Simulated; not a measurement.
# Mn4N4O12, PBE +U: a self-consistent calculation at fixed positions

Program: an electronic-structure code (development build), plane waves with its own PAW datasets. The cell is a known structure type with other elements put in, at an estimated volume. It was generated, and needn't be a real material.

## Input

Lengths are in Å, energies in eV and positions fractional. Keys for the starting density, mixing and convergence are left out.

```yaml
crystal:
  lattice:
    - [0.0, 8.2259588, 0.0]
    - [-4.74926097, 5.48396891, 5.34139732]
    - [0.0, 5.48396891, 5.34139732]
  atoms:
    - { symbol: Mn, position: [0.0, 0.0, 0.0], spin: 4.5 }
    - { symbol: Mn, position: [0.5, 0.5, 0.5], spin: -4.5 }
    - { symbol: Mn, position: [0.0, 0.0, 0.5], spin: 4.5 }
    - { symbol: Mn, position: [0.5, 0.5, 0.0], spin: -4.5 }
    - { symbol: "N", position: [0.0, 0.5, 0.25] }
    - { symbol: "N", position: [0.5, 0.0, 0.75] }
    - { symbol: "N", position: [0.0, 0.5, 0.75] }
    - { symbol: "N", position: [0.5, 0.0, 0.25] }
    - { symbol: O, position: [0.0, 0.2585, 0.4915] }
    - { symbol: O, position: [0.5, 0.7585, 0.9915] }
    - { symbol: O, position: [0.12075, 0.62075, 0.12925] }
    - { symbol: O, position: [0.62075, 0.12075, 0.62925] }
    - { symbol: O, position: [0.37925, 0.12075, 0.62925] }
    - { symbol: O, position: [0.87925, 0.62075, 0.12925] }
    - { symbol: O, position: [0.0, 0.7415, 0.5085] }
    - { symbol: O, position: [0.5, 0.2415, 0.0085] }
    - { symbol: O, position: [0.37925, 0.87925, 0.37075] }
    - { symbol: O, position: [0.87925, 0.37925, 0.87075] }
    - { symbol: O, position: [0.12075, 0.37925, 0.87075] }
    - { symbol: O, position: [0.62075, 0.87925, 0.37075] }
kpoints:
  mp_grid: { grid: [3, 4, 5], shift: [0.5, 0.5, 0.0] }
magnetization:
  spin_polarized: true
scf:
  occupations: { method: cold, width: 0.0258 }
hamiltonian:
  pseudopotentials: { kind: paw }
  xc: pbe
  hubbard:
    projectors: all-electron-ortho-atomic
    sites: [{ species: Mn, l: d, u_eff: 6.13 }]
basis:
  ecutwfc: 420
```

## Result

- Free energy: -23902.7293 eV per cell, -1195.1365 eV per atom (its zero depends on the PAW datasets)
- Energy extrapolated to zero smearing: -23902.7293 eV per cell
- Valence electrons: 152
- k-points at the start of the run: 30
- Spin: collinear
- Total spin moment of the cell: about 0.0 μB

Electrons near each atom are the smooth valence density's integral over a sphere (radii in Å: Mn 1.40, N 1.02, O 0.95). The spheres may overlap, only waves up to 11 Å⁻¹ are summed, and the values aren't ionic charges. The spin moments are the program's own, from other spheres that don't overlap.

| Atom | Electrons | Spin moment, μB |
|---|---|---|
| Mn 1 | 13.83 | 4.34 |
| Mn 2 | 13.83 | -4.34 |
| Mn 3 | 13.83 | 4.34 |
| Mn 4 | 13.83 | -4.34 |
| N 5 | 8.21 | -0.16 |
| N 6 | 8.21 | 0.16 |
| N 7 | 8.21 | -0.16 |
| N 8 | 8.21 | 0.16 |
| O 9 | 6.35 | -0.02 |
| O 10 | 6.35 | 0.02 |
| O 11 | 6.35 | -0.03 |
| O 12 | 6.35 | 0.03 |
| O 13 | 6.35 | 0.03 |
| O 14 | 6.35 | -0.03 |
| O 15 | 6.35 | -0.02 |
| O 16 | 6.35 | 0.02 |
| O 17 | 6.35 | 0.03 |
| O 18 | 6.35 | -0.03 |
| O 19 | 6.35 | -0.03 |
| O 20 | 6.35 | 0.03 |

Long-wave Fourier components of the smooth valence density, as its integral over the cell times exp(-iG·r), in electrons:

| h k l | d, Å | Re | Im |
|---|---|---|---|
| 1 1 0 | 3.659 | 10.0 | 0.00 |
| 1 -1 0 | 3.659 | 10.0 | 0.00 |
| 2 2 2 | 3.659 | 10.0 | 0.00 |
| 2 0 0 | 2.870 | 70.6 | 0.00 |
| 1 1 2 | 2.870 | 70.6 | 0.00 |
| 1 3 2 | 2.870 | 70.6 | 0.00 |
| 0 2 2 | 2.671 | -21.5 | 0.00 |
| 1 0 -1 | 2.528 | 0.02 | 0.00 |
| 1 -2 -1 | 2.528 | -0.02 | 0.00 |
| 0 2 0 | 2.375 | 31.3 | 0.00 |
| 3 1 2 | 2.375 | 31.3 | 0.00 |
| 3 3 2 | 2.375 | 31.3 | 0.00 |
| 3 0 1 | 2.170 | -25.8 | 0.00 |
| 3 2 1 | 2.170 | 25.8 | 0.00 |

This state isn't known to be the ground state.
